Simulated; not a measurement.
# N4Zn4O2, a composed functional: a self-consistent calculation at fixed positions

Program: an electronic-structure code (development build), plane waves with its own PAW datasets. The cell is a known structure type with other elements put in, at an estimated volume, with no exact symmetry. It was generated, and needn't be a real material.

## Input

Lengths are in Å, energies in eV and positions fractional. Keys for the starting density, mixing and convergence are left out.

```yaml
crystal:
  lattice:
    - [-2.72583893, 2.72697692, 3.37072925]
    - [2.75681225, -2.80313109, 3.45733033]
    - [2.75498394, 2.83227609, -3.43229159]
  atoms:
    - { symbol: "N", position: [0.339926, 0.835448, 0.163487] }
    - { symbol: "N", position: [0.894598, 0.708192, 0.551493] }
    - { symbol: "N", position: [0.680227, 0.144631, 0.843491] }
    - { symbol: "N", position: [0.156364, 0.350086, 0.507639] }
    - { symbol: Zn, position: [0.900104, 0.398044, 0.273944] }
    - { symbol: Zn, position: [0.407939, 0.136694, 0.504883] }
    - { symbol: Zn, position: [0.14941, 0.656841, 0.783755] }
    - { symbol: Zn, position: [0.614995, 0.868149, 0.492875] }
    - { symbol: O, position: [0.244962, 0.250994, 0.993351] }
    - { symbol: O, position: [0.757711, 0.763572, 0.000461] }
kpoints:
  mp_grid: { grid: [4, 4, 5], shift: [0.5, 0.0, 0.5] }
magnetization:
  spin_polarized: false
scf:
  occupations: { method: cold, width: 0.0423 }
  lower_state_search: "off"
hamiltonian:
  pseudopotentials: { kind: paw }
  xc: { exchange: r2scan, correlation: pbe }
basis:
  ecutwfc: 500
```

## Result

- Free energy: -15943.7667 eV per cell, -1594.3767 eV per atom (its zero depends on the PAW datasets)
- Energy extrapolated to zero smearing: -15943.7675 eV per cell
- Valence electrons: 80
- k-points at the start of the run: 40
- Spin: not polarised

Electrons near each atom are the smooth valence density's integral over a sphere (radii in Å: N 1.02, Zn 1.40, O 0.95). The spheres may overlap, only waves up to 11 Å⁻¹ are summed, and the values aren't ionic charges.

| Atom | Electrons |
|---|---|
| N 1 | 5.69 |
| N 2 | 5.51 |
| N 3 | 5.30 |
| N 4 | 5.46 |
| Zn 5 | 14.46 |
| Zn 6 | 13.83 |
| Zn 7 | 15.19 |
| Zn 8 | 14.37 |
| O 9 | 5.31 |
| O 10 | 5.31 |

Long-wave Fourier components of the smooth valence density, as its integral over the cell times exp(-iG·r), in electrons:

| h k l | d, Å | Re | Im |
|---|---|---|---|
| 0 1 -1 | 4.358 | 1.71 | 0.19 |
| 0 1 0 | 4.308 | 1.40 | 3.04 |
| 1 0 -1 | 4.269 | 1.12 | -1.82 |
| 1 0 0 | 4.264 | 0.20 | -1.70 |
| 0 0 1 | 3.935 | -11.6 | 1.31 |
| 1 -1 0 | 3.893 | -15.0 | 1.23 |
| 1 1 -1 | 3.413 | 40.4 | -4.56 |
| 1 -1 1 | 2.779 | 4.71 | 1.25 |
| 1 -1 -1 | 2.756 | 2.02 | -0.49 |
| 0 2 -1 | 2.595 | -24.6 | 1.93 |
| 1 1 -2 | 2.590 | -24.8 | 2.34 |
| 1 1 0 | 2.567 | -25.1 | 3.48 |
| 2 0 -1 | 2.539 | -30.8 | 3.19 |
| 0 1 -2 | 2.353 | 11.7 | 0.49 |

This state isn't known to be the ground state.
